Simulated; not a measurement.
# Ni2F6, LDA +U: a self-consistent calculation at fixed positions

Program: an electronic-structure code (development build), plane waves with its own PAW datasets. The cell is a known structure type with other elements put in, at an estimated volume. It was generated, and needn't be a real material.

## Input

Lengths are in Å, energies in eV and positions fractional. Keys for the starting density, mixing and convergence are left out.

```yaml
crystal:
  lattice:
    - [0.0, 3.67262717, 3.67262717]
    - [3.67262717, 0.0, 3.67262717]
    - [3.67262717, 3.67262717, 0.0]
  atoms:
    - { symbol: Ni, position: [0.0, 0.0, 0.0], spin: 3.0 }
    - { symbol: Ni, position: [0.5, 0.5, 0.5], spin: -3.0 }
    - { symbol: F, position: [0.75, 0.25, 0.25] }
    - { symbol: F, position: [0.25, 0.75, 0.75] }
    - { symbol: F, position: [0.25, 0.75, 0.25] }
    - { symbol: F, position: [0.75, 0.25, 0.75] }
    - { symbol: F, position: [0.25, 0.25, 0.75] }
    - { symbol: F, position: [0.75, 0.75, 0.25] }
kpoints:
  mp_grid: { grid: [4, 4, 4], shift: [0.0, 0.0, 0.0] }
magnetization:
  spin_polarized: true
scf:
  occupations: { method: fermi_dirac, width: 0.0905 }
hamiltonian:
  pseudopotentials: { kind: paw }
  xc: lda
  hubbard:
    projectors: all-electron-ortho-atomic
    sites: [{ species: Ni, l: d, u_eff: 3.78 }]
basis:
  ecutwfc: 420
```

## Result

- Free energy: -16300.9440 eV per cell, -2037.6180 eV per atom (its zero depends on the PAW datasets)
- Energy extrapolated to zero smearing: -16300.9163 eV per cell
- Valence electrons: 78
- k-points at the start of the run: 36 (the crystal's symmetry wasn't imposed)
- Spin: collinear
- Total spin moment of the cell: about -2.0 μB

Electrons near each atom are the smooth valence density's integral over a sphere (radii in Å: Ni 1.38, F 0.96). The spheres may overlap, only waves up to 11 Å⁻¹ are summed, and the values aren't ionic charges. The spin moments are the program's own, from other spheres that don't overlap.

| Atom | Electrons | Spin moment, μB |
|---|---|---|
| Ni 1 | 18.96 | -1.04 |
| Ni 2 | 18.96 | -1.04 |
| F 3 | 6.71 | 0.04 |
| F 4 | 6.71 | 0.04 |
| F 5 | 6.71 | 0.04 |
| F 6 | 6.71 | 0.04 |
| F 7 | 6.71 | 0.04 |
| F 8 | 6.71 | 0.04 |

Long-wave Fourier components of the smooth valence density, as the integral over the cell of the density times exp(-iG·r), in electrons:

| h k l | d, Å | Re | Im |
|---|---|---|---|
| 0 1 1 | 3.673 | 40.5 | 0.00 |
| 1 0 1 | 3.673 | 40.5 | 0.00 |
| 1 1 0 | 3.673 | 40.5 | 0.00 |
| 1 2 1 | 2.597 | 14.7 | 0.00 |
| 2 1 1 | 2.597 | 14.7 | 0.00 |
| 0 1 -1 | 2.597 | 14.7 | 0.00 |
| 1 0 -1 | 2.597 | 14.7 | 0.00 |
| 1 1 2 | 2.597 | 14.7 | 0.00 |
| 1 -1 0 | 2.597 | 14.7 | 0.00 |
| 0 0 2 | 2.120 | -3.36 | 0.00 |
| 0 2 0 | 2.120 | -3.36 | 0.00 |
| 2 0 0 | 2.120 | -3.36 | 0.00 |
| 2 2 2 | 2.120 | -3.36 | 0.00 |
| 0 2 2 | 1.836 | 40.8 | 0.00 |

This state isn't known to be the ground state.
